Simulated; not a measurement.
# Br6C2H2, a composed functional: a self-consistent calculation at fixed positions

Program: an electronic-structure code (development build), plane waves with its own PAW datasets. The cell matches entry 1504397 of the Crystallography Open Database, at 0.965 times its volume per atom.

## Input

Lengths are in Å, energies in eV and positions fractional. Keys for the starting density, mixing and convergence are left out.

```yaml
crystal:
  lattice:
    - [6.23696514, 0.0, 0.0]
    - [-3.11848257, 5.40137446, 0.0]
    - [0.0, 0.0, 7.06610335]
  atoms:
    - { symbol: Br, position: [0.69166, 0.63432, 0.0] }
    - { symbol: Br, position: [0.05734, 0.69166, 0.5] }
    - { symbol: Br, position: [0.36568, 0.05734, 0.0] }
    - { symbol: Br, position: [0.30834, 0.36568, 0.5] }
    - { symbol: Br, position: [0.94266, 0.30834, 0.0] }
    - { symbol: Br, position: [0.63432, 0.94266, 0.5] }
    - { symbol: C, position: [0.6667, 0.3333, 0.08] }
    - { symbol: C, position: [0.3334, 0.6667, 0.58] }
    - { symbol: H, position: [0.6667, 0.3333, 0.231] }
    - { symbol: H, position: [0.3334, 0.6667, 0.731] }
kpoints:
  mp_grid: { grid: [4, 4, 3], shift: [0.0, 0.0, 0.5] }
magnetization:
  spin_polarized: false
scf:
  occupations: { method: fermi_dirac, width: 0.0709 }
  lower_state_search: "off"
hamiltonian:
  pseudopotentials: { kind: paw }
  xc: { exchange: { b88: 0.7, slater: 0.3 }, correlation: pbesol }
basis:
  ecutwfc: 420
```

## Result

- Free energy: -17082.9756 eV per cell, -1708.2976 eV per atom (its zero depends on the PAW datasets)
- Energy extrapolated to zero smearing: -17082.9756 eV per cell
- Valence electrons: 52
- k-points at the start of the run: 26
- Spin: not polarised

Electrons near each atom are the smooth valence density's integral over a sphere (radii in Å: Br 1.40, C 1.06, H 0.66). The spheres may overlap, only waves up to 11 Å⁻¹ are summed, and the values aren't ionic charges.

| Atom | Electrons |
|---|---|
| Br 1 | 6.22 |
| Br 2 | 6.22 |
| Br 3 | 6.22 |
| Br 4 | 6.22 |
| Br 5 | 6.22 |
| Br 6 | 6.22 |
| C 7 | 4.20 |
| C 8 | 4.20 |
| H 9 | 0.90 |
| H 10 | 0.90 |

Long-wave Fourier components of the smooth valence density, as its integral over the cell times exp(-iG·r), in electrons:

| h k l | d, Å | Re | Im |
|---|---|---|---|
| 0 1 0 | 5.401 | -5.00 | 0.00 |
| 1 0 0 | 5.401 | -5.00 | 0.00 |
| 1 -1 0 | 5.401 | -5.00 | 0.00 |
| 0 1 1 | 4.291 | -3.65 | -9.40 |
| 0 1 -1 | 4.291 | 3.65 | -9.40 |
| 1 0 1 | 4.291 | 3.65 | 9.40 |
| 1 0 -1 | 4.291 | -3.65 | 9.40 |
| 1 -1 1 | 4.291 | -3.65 | -9.40 |
| 1 -1 -1 | 4.291 | 3.65 | -9.40 |
| 0 0 2 | 3.533 | 22.8 | -4.98 |
| 1 1 0 | 3.119 | -2.35 | 0.00 |
| 1 -2 0 | 3.119 | -2.35 | 0.00 |
| 2 -1 0 | 3.119 | -2.35 | 0.00 |
| 0 1 2 | 2.957 | -1.06 | 1.93 |

This state isn't known to be the ground state.
